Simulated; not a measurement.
# H4, BLYP: a self-consistent calculation at fixed positions

Program: an electronic-structure code (development build), plane waves with its own PAW datasets. The cell is a known structure type with other elements put in, at an estimated volume, with no exact symmetry. It was generated, and needn't be a real material.

## Input

Lengths are in Å, energies in eV and positions fractional. Keys for the starting density, mixing and convergence are left out.

```yaml
crystal:
  lattice:
    - [1.06606099, 1.84377683, -0.00619013]
    - [-1.06111575, 1.84092225, -0.00630229]
    - [0.00036074, -0.02335697, 6.81832929]
  atoms:
    - { symbol: H, position: [0.029856, 0.016654, 0.003026] }
    - { symbol: H, position: [0.023358, 0.947973, 0.494313] }
    - { symbol: H, position: [0.336309, 0.33854, 0.753038] }
    - { symbol: H, position: [0.702201, 0.655253, 0.248103] }
kpoints:
  mp_grid: { grid: [9, 9, 3], shift: [0.0, 0.0, 0.5] }
magnetization:
  spin_polarized: false
scf:
  occupations: { method: fermi_dirac }
  lower_state_search: "off"
hamiltonian:
  pseudopotentials: { kind: paw }
  xc: blyp
basis:
  ecutwfc: 420
```

## Result

- Free energy: -56.1323 eV per cell, -14.0331 eV per atom (its zero depends on the PAW datasets)
- Energy extrapolated to zero smearing: -56.1171 eV per cell
- Valence electrons: 4
- k-points at the start of the run: 122
- Spin: not polarised

Electrons near each atom are the smooth valence density's integral over a sphere (radii in Å: H 0.66). The spheres may overlap, only waves up to 11 Å⁻¹ are summed, and the values aren't ionic charges.

| Atom | Electrons |
|---|---|
| H 1 | 0.43 |
| H 2 | 0.43 |
| H 3 | 0.42 |
| H 4 | 0.43 |

Long-wave Fourier components of the smooth valence density, as its integral over the cell times exp(-iG·r), in electrons:

| h k l | d, Å | Re | Im |
|---|---|---|---|
| 0 0 1 | 6.818 | 0.03 | -0.05 |
| 0 0 2 | 3.409 | 0.00 | 0.03 |
| 0 0 3 | 2.273 | -0.04 | -0.07 |
| 1 0 0 | 1.844 | 0.32 | -0.06 |
| 1 1 0 | 1.842 | 0.23 | 0.00 |
| 0 1 0 | 1.840 | 0.23 | 0.06 |
| 1 0 -1 | 1.782 | -0.45 | 0.06 |
| 1 1 -1 | 1.782 | 0.40 | -0.14 |
| 1 0 1 | 1.779 | 0.44 | -0.08 |
| 0 1 -1 | 1.778 | -0.40 | -0.10 |
| 1 1 1 | 1.776 | -0.42 | -0.09 |
| 0 1 1 | 1.775 | 0.42 | -0.11 |
| 0 0 4 | 1.705 | 0.88 | 0.01 |
| 1 1 -2 | 1.625 | 0.62 | -0.05 |

This state isn't known to be the ground state.
